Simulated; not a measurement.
# HoRh3B, PBE: a self-consistent calculation at fixed positions

Program: an electronic-structure code (development build), plane waves with its own PAW datasets. The cell is disordered. It was generated, and needn't be a real material.

## Input

Lengths are in Å, energies in eV and positions fractional. Keys for the starting density, mixing and convergence are left out.

```yaml
crystal:
  lattice:
    - [3.938412, -0.266265, 0.541716]
    - [0.231454, 4.240088, -0.123657]
    - [-0.66245, 0.10926, 4.755452]
  atoms:
    - { symbol: Ho, position: [0.037081, 0.402414, 0.771183] }
    - { symbol: Rh, position: [0.700865, 0.249684, 0.269122] }
    - { symbol: Rh, position: [0.047337, 0.756437, 0.27309] }
    - { symbol: Rh, position: [0.488414, 0.910545, 0.869472] }
    - { symbol: B, position: [0.543318, 0.692963, 0.458306] }
kpoints:
  mp_grid: { grid: [5, 4, 4], shift: [0.0, 0.5, 0.5] }
magnetization:
  spin_polarized: false
scf:
  occupations: { method: fermi_dirac }
  lower_state_search: "off"
hamiltonian:
  pseudopotentials: { kind: paw }
  xc: pbe
basis:
  ecutwfc: 420
```

## Result

- Free energy: -30682.2907 eV per cell, -6136.4581 eV per atom (its zero depends on the PAW datasets)
- Energy extrapolated to zero smearing: -30681.9061 eV per cell
- Valence electrons: 75
- k-points at the start of the run: 40
- Spin: not polarised

Electrons near each atom are the smooth valence density's integral over a sphere (radii in Å: Ho 1.40, Rh 1.40, B 1.15). The spheres may overlap, only waves up to 11 Å⁻¹ are summed, and the values aren't ionic charges.

| Atom | Electrons |
|---|---|
| Ho 1 | 19.09 |
| Rh 2 | 16.39 |
| Rh 3 | 16.44 |
| Rh 4 | 16.31 |
| B 5 | 2.82 |

Long-wave Fourier components of the smooth valence density, as its integral over the cell times exp(-iG·r), in electrons:

| h k l | d, Å | Re | Im |
|---|---|---|---|
| 0 0 1 | 4.802 | 6.02 | -1.02 |
| 0 1 0 | 4.247 | -2.32 | -0.46 |
| 1 0 0 | 3.984 | 9.24 | 4.39 |
| 0 1 -1 | 3.203 | 1.50 | 6.17 |
| 0 1 1 | 3.160 | 9.21 | -3.34 |
| 1 0 -1 | 3.071 | -16.4 | -0.70 |
| 1 0 1 | 3.061 | 5.49 | -3.50 |
| 1 -1 0 | 2.930 | -30.0 | 2.64 |
| 1 1 0 | 2.881 | -7.18 | 0.61 |
| 1 -1 1 | 2.509 | -28.6 | 1.97 |
| 1 -1 -1 | 2.494 | 17.2 | 7.87 |
| 1 1 -1 | 2.484 | -26.7 | 22.5 |
| 1 1 1 | 2.458 | 11.0 | -31.9 |
| 0 0 2 | 2.401 | -27.2 | 16.4 |

This state isn't known to be the ground state.
